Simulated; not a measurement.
# B10Re5, PBE: a self-consistent calculation at fixed positions

Program: an electronic-structure code (development build), plane waves with its own PAW datasets. The cell is a slab in vacuum. It was generated, and needn't be a real material.

## Input

Lengths are in Å, energies in eV and positions fractional. Keys for the starting density, mixing and convergence are left out.

```yaml
crystal:
  lattice:
    - [2.595933, 0.0, 0.0]
    - [1.292626, 3.544088, 0.0]
    - [0.0, 0.0, 24.275484]
  atoms:
    - { symbol: B, position: [0.304132, 0.360608, 0.017215] }
    - { symbol: B, position: [0.159058, 0.653742, 0.118603] }
    - { symbol: B, position: [0.016501, 0.939429, 0.219179] }
    - { symbol: B, position: [0.854198, 0.236205, 0.317644] }
    - { symbol: B, position: [0.727647, 0.503726, 0.417829] }
    - { symbol: B, position: [0.582148, 0.818374, 0.048336] }
    - { symbol: B, position: [0.436501, 0.110487, 0.147876] }
    - { symbol: B, position: [0.282069, 0.388692, 0.249122] }
    - { symbol: B, position: [0.157377, 0.673381, 0.348639] }
    - { symbol: B, position: [0.008876, 0.949137, 0.450761] }
    - { symbol: Re, position: [0.878099, 0.233899, 0.084124] }
    - { symbol: Re, position: [0.726, 0.529324, 0.182991] }
    - { symbol: Re, position: [0.595649, 0.80953, 0.28351] }
    - { symbol: Re, position: [0.417367, 0.096803, 0.38387] }
    - { symbol: Re, position: [0.272243, 0.378876, 0.483782] }
kpoints:
  mp_grid: { grid: [7, 5, 1], shift: [0.0, 0.0, 0.0] }
magnetization:
  spin_polarized: false
scf:
  occupations: { method: fermi_dirac }
  lower_state_search: "off"
hamiltonian:
  pseudopotentials: { kind: paw }
  xc: pbe
basis:
  ecutwfc: 420
```

## Result

- Free energy: -55883.5198 eV per cell, -3725.5680 eV per atom (its zero depends on the PAW datasets)
- Energy extrapolated to zero smearing: -55883.3974 eV per cell
- Valence electrons: 105
- k-points at the start of the run: 18
- Spin: not polarised

Electrons near each atom are the smooth valence density's integral over a sphere (radii in Å: B 1.15, Re 1.40). The spheres may overlap, only waves up to 11 Å⁻¹ are summed, and the values aren't ionic charges.

| Atom | Electrons |
|---|---|
| B 1 | 2.71 |
| B 2 | 3.69 |
| B 3 | 3.66 |
| B 4 | 3.62 |
| B 5 | 3.64 |
| B 6 | 3.00 |
| B 7 | 3.69 |
| B 8 | 3.62 |
| B 9 | 3.62 |
| B 10 | 3.49 |
| Re 11 | 15.21 |
| Re 12 | 15.27 |
| Re 13 | 15.32 |
| Re 14 | 15.22 |
| Re 15 | 14.30 |

Long-wave Fourier components of the smooth valence density, as its integral over the cell times exp(-iG·r), in electrons:

| h k l | d, Å | Re | Im |
|---|---|---|---|
| 0 0 1 | 24.276 | -8.08 | -65.9 |
| 0 0 2 | 12.138 | 0.01 | -0.12 |
| 0 0 3 | 8.092 | -8.34 | -19.7 |
| 0 0 4 | 6.069 | -0.22 | 0.16 |
| 0 0 5 | 4.855 | -8.71 | -8.89 |
| 0 0 6 | 4.046 | -0.03 | 0.88 |
| 0 1 0 | 3.544 | -4.46 | -10.5 |
| 0 1 1 | 3.507 | -1.51 | 1.53 |
| 0 1 -1 | 3.507 | -3.40 | 0.96 |
| 0 0 7 | 3.468 | -9.06 | -3.18 |
| 0 1 2 | 3.402 | -5.78 | -7.04 |
| 0 1 -2 | 3.402 | 0.38 | -30.0 |
| 0 1 3 | 3.246 | -1.70 | 1.36 |
| 0 1 -3 | 3.246 | 36.5 | 9.72 |

This state isn't known to be the ground state.
